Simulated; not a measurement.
# Cr, r2SCAN: a self-consistent calculation at fixed positions

Program: an electronic-structure code (development build), plane waves with its own PAW datasets. The cell is a known structure type with other elements put in, then strained and with its atoms displaced. It was generated, and needn't be a real material.

## Input

Lengths are in Å, energies in eV and positions fractional. Keys for the starting density, mixing and convergence are left out.

```yaml
crystal:
  lattice:
    - [-0.007047, 1.895427, 1.891641]
    - [1.87375, 0.005647, 1.878947]
    - [1.882754, 1.891737, -0.003357]
  atoms:
    - { symbol: Cr, position: [0.985709, 0.99927, 0.973596] }
kpoints:
  mp_grid: { grid: [8, 8, 8], shift: [0.5, 0.5, 0.5] }
magnetization:
  spin_polarized: false
scf:
  occupations: { method: fermi_dirac }
  lower_state_search: "off"
hamiltonian:
  pseudopotentials: { kind: paw }
  xc: r2scan
basis:
  ecutwfc: 500
```

## Result

- Free energy: -3381.8507 eV per cell, -3381.8507 eV per atom (its zero depends on the PAW datasets)
- Energy extrapolated to zero smearing: -3381.8204 eV per cell
- Valence electrons: 14
- k-points at the start of the run: 256
- Spin: not polarised

Electrons near each atom are the smooth valence density's integral over a sphere (radii in Å: Cr 1.40). The spheres may overlap, only waves up to 11 Å⁻¹ are summed, and the values aren't ionic charges.

| Atom | Electrons |
|---|---|
| Cr 1 | 13.53 |

Long-wave Fourier components of the smooth valence density, as its integral over the cell times exp(-iG·r), in electrons:

| h k l | d, Å | Re | Im |
|---|---|---|---|
| 1 0 0 | 2.187 | 7.13 | 0.64 |
| 0 0 1 | 2.182 | 7.04 | 1.18 |
| 1 1 1 | 2.176 | 6.89 | 1.83 |
| 0 1 0 | 2.168 | 7.09 | 0.03 |
| 1 0 1 | 1.891 | 5.90 | 1.54 |
| 1 1 0 | 1.887 | 6.06 | 0.57 |
| 0 1 1 | 1.882 | 5.98 | 1.03 |
| 2 1 1 | 1.339 | 3.43 | 1.25 |
| 1 0 -1 | 1.338 | 3.64 | -0.28 |
| 1 1 2 | 1.335 | 3.31 | 1.50 |
| 1 -1 0 | 1.333 | 3.61 | 0.31 |
| 0 1 -1 | 1.332 | 3.57 | -0.58 |
| 1 2 1 | 1.327 | 3.47 | 0.94 |
| 2 1 0 | 1.142 | 2.40 | 0.45 |

This state isn't known to be the ground state.
